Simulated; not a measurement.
# CsSbTl6, PBE: a self-consistent calculation at fixed positions

Program: an electronic-structure code (development build), plane waves with its own PAW datasets. The cell is a known structure type with other elements put in, then strained and with its atoms displaced. It was generated, and needn't be a real material.

## Input

Lengths are in Å, energies in eV and positions fractional. Keys for the starting density, mixing and convergence are left out.

```yaml
crystal:
  lattice:
    - [4.78586, 2.841173, 3.529376]
    - [-4.786762, 2.923643, 3.462335]
    - [0.070971, -5.589331, 3.350449]
  atoms:
    - { symbol: Cs, position: [0.469178, 0.516162, 0.514306] }
    - { symbol: Sb, position: [0.990603, 0.964133, 0.023028] }
    - { symbol: Tl, position: [0.212647, 0.302364, 0.932344] }
    - { symbol: Tl, position: [0.919463, 0.217149, 0.259783] }
    - { symbol: Tl, position: [0.295893, 0.912066, 0.179338] }
    - { symbol: Tl, position: [0.788502, 0.713915, 0.071346] }
    - { symbol: Tl, position: [0.079665, 0.79464, 0.723042] }
    - { symbol: Tl, position: [0.712163, 0.049453, 0.785349] }
kpoints:
  mp_grid: { grid: [3, 3, 3], shift: [0.0, 0.0, 0.5] }
magnetization:
  spin_polarized: false
scf:
  occupations: { method: fermi_dirac }
  lower_state_search: "off"
hamiltonian:
  pseudopotentials: { kind: paw }
  xc: pbe
basis:
  ecutwfc: 420
```

## Result

- Free energy: -80804.1819 eV per cell, -10100.5227 eV per atom (its zero depends on the PAW datasets)
- Energy extrapolated to zero smearing: -80804.1273 eV per cell
- Valence electrons: 102
- k-points at the start of the run: 14
- Spin: not polarised

Electrons near each atom are the smooth valence density's integral over a sphere (radii in Å: Cs 1.40, Sb 1.40, Tl 1.40). The spheres may overlap, only waves up to 11 Å⁻¹ are summed, and the values aren't ionic charges.

| Atom | Electrons |
|---|---|
| Cs 1 | 6.70 |
| Sb 2 | 15.00 |
| Tl 3 | 11.32 |
| Tl 4 | 11.64 |
| Tl 5 | 11.63 |
| Tl 6 | 11.77 |
| Tl 7 | 11.63 |
| Tl 8 | 11.48 |

Long-wave Fourier components of the smooth valence density, as its integral over the cell times exp(-iG·r), in electrons:

| h k l | d, Å | Re | Im |
|---|---|---|---|
| 1 0 0 | 6.551 | 25.3 | -0.33 |
| 0 1 0 | 6.531 | 25.3 | 6.19 |
| 0 0 1 | 6.443 | 30.8 | -0.84 |
| 0 1 -1 | 4.899 | 20.3 | 3.01 |
| 1 0 -1 | 4.825 | 17.7 | 2.30 |
| 1 -1 0 | 4.785 | 16.4 | 2.10 |
| 1 1 0 | 4.480 | 13.4 | 4.57 |
| 1 0 1 | 4.392 | 16.6 | -1.81 |
| 0 1 1 | 4.327 | 13.3 | 2.43 |
| 1 1 -1 | 3.966 | 18.6 | 3.03 |
| 1 -1 1 | 3.883 | 16.9 | -1.67 |
| 1 -1 -1 | 3.802 | 16.3 | -2.85 |
| 1 1 1 | 3.446 | -34.9 | -0.77 |
| 2 0 0 | 3.276 | -5.52 | 3.23 |

This state isn't known to be the ground state.
